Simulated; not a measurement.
# Sn2Lu2Ag2, PBE: a self-consistent calculation at fixed positions

Program: an electronic-structure code (development build), plane waves with its own PAW datasets. The cell is strained, with displaced atoms. It was generated, and needn't be a real material.

## Input

Lengths are in Å, energies in eV and positions fractional. Keys for the starting density, mixing and convergence are left out.

```yaml
crystal:
  lattice:
    - [4.817764, 0.004165, -0.044839]
    - [-2.405274, 3.976233, 0.081942]
    - [-0.069962, 0.10724, 7.192444]
  atoms:
    - { symbol: Sn, position: [0.338773, 0.646321, 0.275435] }
    - { symbol: Sn, position: [0.707667, 0.375069, 0.803785] }
    - { symbol: Lu, position: [0.991506, 0.996577, 0.001207] }
    - { symbol: Lu, position: [0.005231, 0.952566, 0.470584] }
    - { symbol: Ag, position: [0.366362, 0.703251, 0.697197] }
    - { symbol: Ag, position: [0.631614, 0.266497, 0.171432] }
kpoints:
  mp_grid: { grid: [5, 5, 3], shift: [0.0, 0.0, 0.0] }
magnetization:
  spin_polarized: false
scf:
  occupations: { method: fermi_dirac, width: 0.015 }
  lower_state_search: "off"
hamiltonian:
  pseudopotentials: { kind: paw }
  xc: pbe
basis:
  ecutwfc: 420
```

## Result

- Free energy: -56696.5830 eV per cell, -9449.4305 eV per atom (its zero depends on the PAW datasets)
- Energy extrapolated to zero smearing: -56696.5824 eV per cell
- Valence electrons: 116
- k-points at the start of the run: 38
- Spin: not polarised

Electrons near each atom are the smooth valence density's integral over a sphere (radii in Å: Sn 1.40, Lu 1.40, Ag 1.40). The spheres may overlap, only waves up to 11 Å⁻¹ are summed, and the values aren't ionic charges.

| Atom | Electrons |
|---|---|
| Sn 1 | 12.45 |
| Sn 2 | 12.45 |
| Lu 3 | 22.88 |
| Lu 4 | 22.79 |
| Ag 5 | 18.13 |
| Ag 6 | 18.30 |

Long-wave Fourier components of the smooth valence density, as the integral over the cell of the density times exp(-iG·r), in electrons:

| h k l | d, Å | Re | Im |
|---|---|---|---|
| 0 0 1 | 7.189 | 5.17 | -3.78 |
| 1 0 0 | 4.124 | 11.4 | 1.47 |
| 1 -1 0 | 4.116 | 12.2 | -3.55 |
| 0 1 0 | 3.977 | 19.4 | 6.56 |
| 1 -1 -1 | 3.622 | 3.77 | -3.25 |
| 0 0 2 | 3.595 | 1.10 | -5.17 |
| 1 0 -1 | 3.579 | -3.67 | 15.8 |
| 1 0 1 | 3.576 | 1.41 | 12.7 |
| 0 1 1 | 3.525 | -9.96 | -25.9 |
| 1 -1 1 | 3.524 | -7.14 | -9.63 |
| 0 1 -1 | 3.437 | 10.9 | -12.5 |
| 1 -1 -2 | 2.751 | 42.4 | -21.5 |
| 1 0 -2 | 2.711 | 47.2 | -11.6 |
| 1 0 2 | 2.709 | 46.2 | 17.4 |

This state isn't known to be the ground state.
